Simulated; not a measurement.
# Pd5In2, PBEsol: a self-consistent calculation at fixed positions

Program: an electronic-structure code (development build), plane waves with its own PAW datasets. The cell is a crystal's, with a point defect. It was generated, and needn't be a real material.

## Input

Lengths are in Å, energies in eV and positions fractional. Keys for the starting density, mixing and convergence are left out.

```yaml
crystal:
  lattice:
    - [4.063031, 0.10529, -4.108318]
    - [0.037613, 4.162621, -0.067677]
    - [4.081221, -0.030064, 4.126508]
  atoms:
    - { symbol: Pd, position: [0.783056, 0.590658, 0.199025] }
    - { symbol: Pd, position: [0.983343, 0.008285, 0.497658] }
    - { symbol: Pd, position: [0.478955, 0.013455, 0.958934] }
    - { symbol: Pd, position: [0.251039, 0.466975, 0.239808] }
    - { symbol: Pd, position: [0.724844, 0.563411, 0.71442] }
    - { symbol: In, position: [0.027938, 0.970224, 0.979203] }
    - { symbol: In, position: [0.459881, 0.028715, 0.570942] }
kpoints:
  mp_grid: { grid: [3, 4, 3], shift: [0.5, 0.5, 0.0] }
magnetization:
  spin_polarized: false
scf:
  occupations: { method: cold, width: 0.0139 }
  lower_state_search: "off"
hamiltonian:
  pseudopotentials: { kind: paw }
  xc: pbesol
basis:
  ecutwfc: 420
```

## Result

- Free energy: -45583.7133 eV per cell, -6511.9590 eV per atom (its zero depends on the PAW datasets)
- Energy extrapolated to zero smearing: -45583.7132 eV per cell
- Valence electrons: 116
- k-points at the start of the run: 18
- Spin: not polarised

Electrons near each atom are the smooth valence density's integral over a sphere (radii in Å: Pd 1.40, In 1.40). The spheres may overlap, only waves up to 11 Å⁻¹ are summed, and the values aren't ionic charges.

| Atom | Electrons |
|---|---|
| Pd 1 | 17.21 |
| Pd 2 | 17.17 |
| Pd 3 | 17.43 |
| Pd 4 | 17.12 |
| Pd 5 | 17.23 |
| In 6 | 11.53 |
| In 7 | 11.71 |

Long-wave Fourier components of the smooth valence density, as its integral over the cell times exp(-iG·r), in electrons:

| h k l | d, Å | Re | Im |
|---|---|---|---|
| 0 0 1 | 5.803 | 2.95 | -5.45 |
| 1 0 0 | 5.775 | 0.91 | 10.2 |
| 0 1 0 | 4.160 | 7.97 | 8.41 |
| 1 0 -1 | 4.116 | 4.01 | 8.98 |
| 1 0 1 | 4.072 | -21.6 | -13.8 |
| 1 1 0 | 3.435 | -14.7 | -9.42 |
| 0 1 -1 | 3.397 | -1.07 | -15.4 |
| 0 1 1 | 3.365 | -1.53 | 22.1 |
| 1 -1 0 | 3.319 | 14.1 | -17.2 |
| 1 1 -1 | 2.975 | -25.5 | -1.90 |
| 1 1 1 | 2.937 | 4.05 | 1.96 |
| 0 0 2 | 2.902 | 2.23 | -11.0 |
| 2 0 0 | 2.888 | 2.78 | 7.49 |
| 1 -1 1 | 2.884 | 3.57 | -9.76 |

This state isn't known to be the ground state.
